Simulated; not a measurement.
# SrSe, PBE: a self-consistent calculation at fixed positions

Program: an electronic-structure code (development build), plane waves with its own PAW datasets. The cell is a known structure type with other elements put in, at an estimated volume. It was generated, and needn't be a real material.

## Input

Lengths are in Å, energies in eV and positions fractional. Keys for the starting density, mixing and convergence are left out.

```yaml
crystal:
  lattice:
    - [0.0, 3.181748, 3.181748]
    - [3.181748, 0.0, 3.181748]
    - [3.181748, 3.181748, 0.0]
  atoms:
    - { symbol: Sr, position: [0.0, 0.0, 0.0] }
    - { symbol: Se, position: [0.5, 0.5, 0.5] }
kpoints:
  mp_grid: { grid: [5, 5, 5], shift: [0.0, 0.0, 0.0] }
magnetization:
  spin_polarized: false
scf:
  occupations: { method: fermi_dirac }
  lower_state_search: "off"
hamiltonian:
  pseudopotentials: { kind: paw }
  xc: pbe
basis:
  ecutwfc: 420
```

## Result

- Free energy: -9017.4342 eV per cell, -4508.7171 eV per atom (its zero depends on the PAW datasets)
- Energy extrapolated to zero smearing: -9017.4342 eV per cell
- Valence electrons: 26
- k-points at the start of the run: 10
- Spin: not polarised

Electrons near each atom are the smooth valence density's integral over a sphere (radii in Å: Sr 1.40, Se 1.40). The spheres may overlap, only waves up to 11 Å⁻¹ are summed, and the values aren't ionic charges.

| Atom | Electrons |
|---|---|
| Sr 1 | 8.01 |
| Se 2 | 15.08 |

Long-wave Fourier components of the smooth valence density, as its integral over the cell times exp(-iG·r), in electrons:

| h k l | d, Å | Re | Im |
|---|---|---|---|
| 0 0 1 | 3.674 | -6.66 | 0.00 |
| 0 1 0 | 3.674 | -6.66 | 0.00 |
| 1 0 0 | 3.674 | -6.66 | 0.00 |
| 1 1 1 | 3.674 | -6.66 | 0.00 |
| 0 1 1 | 3.182 | 16.3 | 0.00 |
| 1 0 1 | 3.182 | 16.3 | 0.00 |
| 1 1 0 | 3.182 | 16.3 | 0.00 |
| 0 1 -1 | 2.250 | 11.7 | 0.00 |
| 1 0 -1 | 2.250 | 11.7 | 0.00 |
| 1 1 2 | 2.250 | 11.7 | 0.00 |
| 1 2 1 | 2.250 | 11.7 | 0.00 |
| 1 -1 0 | 2.250 | 11.7 | 0.00 |
| 2 1 1 | 2.250 | 11.7 | 0.00 |
| 0 1 2 | 1.919 | -5.27 | 0.00 |

This state isn't known to be the ground state.
